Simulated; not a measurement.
# GdCu, PBE: a self-consistent calculation at fixed positions

Program: an electronic-structure code (development build), plane waves with its own PAW datasets. The cell is strained, with displaced atoms. It was generated, and needn't be a real material.

## Input

Lengths are in Å, energies in eV and positions fractional. Keys for the starting density, mixing and convergence are left out.

```yaml
crystal:
  lattice:
    - [3.474954, 0.068553, 0.041307]
    - [0.068553, 3.451959, -0.096354]
    - [0.041307, -0.096354, 3.46678]
  atoms:
    - { symbol: Gd, position: [0.493206, 0.475695, 0.486113], spin: 7, spin_axis: [0.01191, -0.02778, 0.99954] }
    - { symbol: Cu, position: [0.064111, 0.009036, 0.948225], spin: -1, spin_axis: [0.01191, -0.02778, 0.99954] }
kpoints:
  mp_grid: { grid: [5, 5, 5], shift: [0.5, 0.0, 0.0] }
magnetization:
  noncollinear: true
  spin_orbit: false
scf:
  occupations: { method: fermi_dirac, width: 0.0292 }
hamiltonian:
  pseudopotentials: { kind: paw }
  xc: pbe
basis:
  ecutwfc: 420
```

## Result

- Free energy: -15957.6442 eV per cell, -7978.8221 eV per atom (its zero depends on the PAW datasets)
- Energy extrapolated to zero smearing: -15957.6416 eV per cell
- Valence electrons: 37
- k-points at the start of the run: 63
- Spin: spinor wavefunctions
- Total spin moment of the cell: about (0.1, -0.2, 7.1) μB

Electrons near each atom are the smooth valence density's integral over a sphere (radii in Å: Gd 1.40, Cu 1.40). The spheres may overlap, only waves up to 11 Å⁻¹ are summed, and the values aren't ionic charges. The spin moments are the program's own, under a smooth weight round each atom that overlaps its neighbours', so an atom can show some of a neighbour's spin and they needn't add up to the total.

| Atom | Electrons | Spin moment (x, y, z), μB |
|---|---|---|
| Gd 1 | 15.79 | 0.08, -0.18, 6.67 |
| Cu 2 | 18.52 | 0.00, 0.00, 0.03 |

Long-wave Fourier components of the smooth valence density, as its integral over the cell times exp(-iG·r), in electrons:

| h k l | d, Å | Re | Im |
|---|---|---|---|
| 1 0 0 | 3.472 | 2.62 | -6.60 |
| 0 0 1 | 3.462 | 3.08 | 3.95 |
| 0 1 0 | 3.446 | 3.97 | -2.65 |
| 0 1 -1 | 2.514 | 21.0 | -4.38 |
| 1 1 0 | 2.497 | 20.3 | -4.18 |
| 1 0 1 | 2.483 | 21.7 | 0.10 |
| 1 0 -1 | 2.421 | 18.0 | -9.01 |
| 1 -1 0 | 2.398 | 20.4 | -5.29 |
| 0 1 1 | 2.376 | 20.3 | 5.35 |
| 1 1 -1 | 2.047 | 1.31 | -8.84 |
| 1 -1 1 | 2.026 | 4.67 | -0.09 |
| 1 1 1 | 2.004 | 4.84 | -3.35 |
| 1 -1 -1 | 1.921 | 2.49 | -5.57 |
| 2 0 0 | 1.736 | 11.9 | -6.81 |

This state isn't known to be the ground state.
